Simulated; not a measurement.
# Br6H4, r2SCAN: a self-consistent calculation at fixed positions

Program: an electronic-structure code (development build), plane waves with its own PAW datasets. The cell is a known structure type with other elements put in, then strained and with its atoms displaced. It was generated, and needn't be a real material.

## Input

Lengths are in Å, energies in eV and positions fractional. Keys for the starting density, mixing and convergence are left out.

```yaml
crystal:
  lattice:
    - [2.940476, 5.470292, -0.057128]
    - [-3.183017, 5.610323, -0.029543]
    - [-0.031783, -0.057654, 7.645575]
  atoms:
    - { symbol: Br, position: [0.689572, 0.929074, 0.009802] }
    - { symbol: Br, position: [0.056459, 0.630187, 0.496779] }
    - { symbol: Br, position: [0.379247, 0.679815, 0.989013] }
    - { symbol: Br, position: [0.309615, 0.05927, 0.494951] }
    - { symbol: Br, position: [0.923523, 0.387001, 0.015704] }
    - { symbol: Br, position: [0.634994, 0.347708, 0.493752] }
    - { symbol: H, position: [0.653236, 0.668026, 0.073517] }
    - { symbol: H, position: [0.340655, 0.341618, 0.580467] }
    - { symbol: H, position: [0.657377, 0.660522, 0.226138] }
    - { symbol: H, position: [0.310398, 0.343511, 0.740275] }
kpoints:
  mp_grid: { grid: [4, 4, 3], shift: [0.0, 0.0, 0.5] }
magnetization:
  spin_polarized: false
scf:
  occupations: { method: fermi_dirac }
  lower_state_search: "off"
hamiltonian:
  pseudopotentials: { kind: paw }
  xc: r2scan
total_charge: -1
basis:
  ecutwfc: 500
```

## Result

- Free energy: -16812.6831 eV per cell, -1681.2683 eV per atom (its zero depends on the PAW datasets)
- Energy extrapolated to zero smearing: -16812.5263 eV per cell
- Valence electrons: 47
- k-points at the start of the run: 26
- Spin: not polarised

Electrons near each atom are the smooth valence density's integral over a sphere (radii in Å: Br 1.40, H 0.66). The spheres may overlap, only waves up to 11 Å⁻¹ are summed, and the values aren't ionic charges.

| Atom | Electrons |
|---|---|
| Br 1 | 6.01 |
| Br 2 | 5.98 |
| Br 3 | 6.04 |
| Br 4 | 5.95 |
| Br 5 | 6.04 |
| Br 6 | 5.96 |
| H 7 | 0.64 |
| H 8 | 0.54 |
| H 9 | 0.43 |
| H 10 | 0.44 |

Long-wave Fourier components of the smooth valence density, as its integral over the cell times exp(-iG·r), in electrons:

| h k l | d, Å | Re | Im |
|---|---|---|---|
| 0 0 1 | 7.645 | 0.00 | -1.07 |
| 1 1 0 | 5.536 | -2.75 | -1.72 |
| 0 1 0 | 5.460 | -4.85 | 1.24 |
| 1 0 0 | 5.256 | -3.20 | 0.82 |
| 1 1 -1 | 4.517 | 1.35 | -5.99 |
| 1 1 1 | 4.451 | -2.38 | -4.92 |
| 0 1 1 | 4.444 | 1.30 | 6.45 |
| 0 1 -1 | 4.442 | -0.82 | 6.61 |
| 1 0 -1 | 4.363 | -3.03 | 7.15 |
| 1 0 1 | 4.301 | 1.74 | 6.39 |
| 0 0 2 | 3.822 | 23.5 | -1.53 |
| 1 2 0 | 3.225 | -7.76 | 0.08 |
| 1 1 -2 | 3.169 | -0.31 | -2.41 |
| 0 1 2 | 3.132 | -1.92 | 1.35 |

This state isn't known to be the ground state.
